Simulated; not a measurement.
# PbTiO3, PBE with on-site exact exchange: a self-consistent calculation at fixed positions

Program: an electronic-structure code (development build), plane waves with its own PAW datasets. The cell is strained, with displaced atoms. It was generated, and needn't be a real material.

## Input

Lengths are in Å, energies in eV and positions fractional. Keys for the starting density, mixing and convergence are left out.

```yaml
crystal:
  lattice:
    - [3.889499, 0.005283, 0.012397]
    - [0.005283, 3.882471, -0.012833]
    - [0.012397, -0.012833, 3.862104]
  atoms:
    - { symbol: Pb, position: [0.969016, 0.007726, 0.974974] }
    - { symbol: Ti, position: [0.463808, 0.487239, 0.485662] }
    - { symbol: O, position: [0.979298, 0.458178, 0.530408] }
    - { symbol: O, position: [0.50853, 0.038937, 0.520029] }
    - { symbol: O, position: [0.461259, 0.462521, 0.982066] }
kpoints:
  mp_grid: { grid: [5, 5, 5], shift: [0.0, 0.5, 0.0] }
magnetization:
  spin_polarized: true
scf:
  occupations: { method: fermi_dirac }
hamiltonian:
  pseudopotentials: { kind: paw }
  xc: pbe
  hubbard:
    projectors: all-electron-ortho-atomic
    sites: [{ species: Ti, l: d, exx: { coeff: 0.19 } }]
basis:
  ecutwfc: 420
```

## Result

- Free energy: -16108.9484 eV per cell, -3221.7897 eV per atom (its zero depends on the PAW datasets)
- Energy extrapolated to zero smearing: -16108.9484 eV per cell
- Valence electrons: 44
- k-points at the start of the run: 63
- Spin: collinear, with every site's spin moment under 0.01 μB

Electrons near each atom are the smooth valence density's integral over a sphere (radii in Å: Pb 1.40, Ti 1.40, O 0.95). The spheres may overlap, only waves up to 11 Å⁻¹ are summed, and the values aren't ionic charges.

| Atom | Electrons |
|---|---|
| Pb 1 | 11.87 |
| Ti 2 | 12.30 |
| O 3 | 5.76 |
| O 4 | 5.79 |
| O 5 | 5.77 |

Eigenvalues of the Hubbard occupation matrices (spin up; spin down):

- Ti 2 3d: 0.17 0.17 0.18 0.29 0.30; 0.17 0.17 0.18 0.29 0.30

Long-wave Fourier components of the smooth valence density, as the integral over the cell of the density times exp(-iG·r), in electrons:

| h k l | d, Å | Re | Im |
|---|---|---|---|
| 1 0 0 | 3.889 | -4.13 | -0.43 |
| 0 1 0 | 3.882 | -4.14 | -4.90 |
| 0 0 1 | 3.862 | -4.26 | 2.85 |
| 1 1 0 | 2.752 | 8.81 | 4.65 |
| 1 0 1 | 2.749 | 8.62 | 2.41 |
| 0 1 -1 | 2.747 | 8.65 | 0.49 |
| 1 -1 0 | 2.744 | 8.99 | 2.34 |
| 1 0 -1 | 2.732 | 9.26 | -0.41 |
| 0 1 1 | 2.729 | 9.48 | 2.27 |
| 1 -1 1 | 2.247 | 9.90 | 0.27 |
| 1 1 -1 | 2.241 | 9.60 | 1.36 |
| 1 1 1 | 2.241 | 9.55 | 0.62 |
| 1 -1 -1 | 2.227 | 10.0 | 1.08 |
| 2 0 0 | 1.945 | 16.3 | 5.37 |

This state isn't known to be the ground state.
